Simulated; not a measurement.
# F10K4Bi2, a composed functional: a self-consistent calculation at fixed positions

Program: an electronic-structure code (development build), plane waves with its own PAW datasets. The cell is a known structure type with other elements put in, at an estimated volume. It was generated, and needn't be a real material.

## Input

Lengths are in Å, energies in eV and positions fractional. Keys for the starting density, mixing and convergence are left out.

```yaml
crystal:
  lattice:
    - [6.323799, 0.0, 0.0]
    - [3.161899, -6.922352, 0.0]
    - [0.0, 0.0, -6.573955]
  atoms:
    - { symbol: F, position: [0.333, 0.778, 0.028] }
    - { symbol: F, position: [0.667, 0.222, 0.528] }
    - { symbol: F, position: [0.111, 0.222, 0.972] }
    - { symbol: F, position: [0.889, 0.778, 0.472] }
    - { symbol: F, position: [0.667, 0.222, 0.972] }
    - { symbol: F, position: [0.333, 0.778, 0.472] }
    - { symbol: F, position: [0.889, 0.778, 0.028] }
    - { symbol: F, position: [0.111, 0.222, 0.528] }
    - { symbol: K, position: [0.578, 0.844, 0.75] }
    - { symbol: K, position: [0.422, 0.156, 0.25] }
    - { symbol: K, position: [0.25, 0.5, 0.75] }
    - { symbol: K, position: [0.75, 0.5, 0.25] }
    - { symbol: Bi, position: [0.911, 0.178, 0.75] }
    - { symbol: Bi, position: [0.089, 0.822, 0.25] }
    - { symbol: F, position: [0.759, 0.482, 0.75] }
    - { symbol: F, position: [0.241, 0.518, 0.25] }
kpoints:
  mp_grid: { grid: [3, 3, 3], shift: [0.0, 0.0, 0.0] }
magnetization:
  spin_polarized: false
scf:
  occupations: { method: fermi_dirac, width: 0.0102 }
  lower_state_search: "off"
hamiltonian:
  pseudopotentials: { kind: paw }
  xc: { exchange: r2scan, correlation: pbe }
basis:
  ecutwfc: 500
```

## Result

- Free energy: -39100.9706 eV per cell, -2443.8107 eV per atom (its zero depends on the PAW datasets)
- Energy extrapolated to zero smearing: -39100.9706 eV per cell
- Valence electrons: 136
- k-points at the start of the run: 8
- Spin: not polarised

Electrons near each atom are the smooth valence density's integral over a sphere (radii in Å: F 0.96, K 1.40, Bi 1.40). The spheres may overlap, only waves up to 11 Å⁻¹ are summed, and the values aren't ionic charges.

| Atom | Electrons |
|---|---|
| F 1 | 6.79 |
| F 2 | 6.79 |
| F 3 | 6.79 |
| F 4 | 6.79 |
| F 5 | 6.79 |
| F 6 | 6.79 |
| F 7 | 6.79 |
| F 8 | 6.79 |
| K 9 | 7.87 |
| K 10 | 7.87 |
| K 11 | 7.79 |
| K 12 | 7.79 |
| Bi 13 | 13.09 |
| Bi 14 | 13.09 |
| F 15 | 6.76 |
| F 16 | 6.76 |

Long-wave Fourier components of the smooth valence density, as its integral over the cell times exp(-iG·r), in electrons:

| h k l | d, Å | Re | Im |
|---|---|---|---|
| 0 1 0 | 6.922 | 0.38 | 0.00 |
| 1 0 0 | 5.752 | 15.4 | 0.00 |
| 1 1 0 | 5.752 | 15.4 | 0.00 |
| 0 1 1 | 4.767 | 18.7 | 0.00 |
| 0 1 -1 | 4.767 | -18.7 | 0.00 |
| 1 0 1 | 4.329 | -17.9 | 0.00 |
| 1 0 -1 | 4.329 | 17.9 | 0.00 |
| 1 1 1 | 4.329 | 17.9 | 0.00 |
| 1 1 -1 | 4.329 | -17.9 | 0.00 |
| 1 2 0 | 3.728 | -9.14 | 0.00 |
| 1 -1 0 | 3.728 | -9.14 | 0.00 |
| 0 2 0 | 3.461 | -36.6 | 0.00 |
| 0 0 2 | 3.287 | -6.82 | 0.00 |
| 1 2 1 | 3.243 | 28.2 | 0.00 |

This state isn't known to be the ground state.
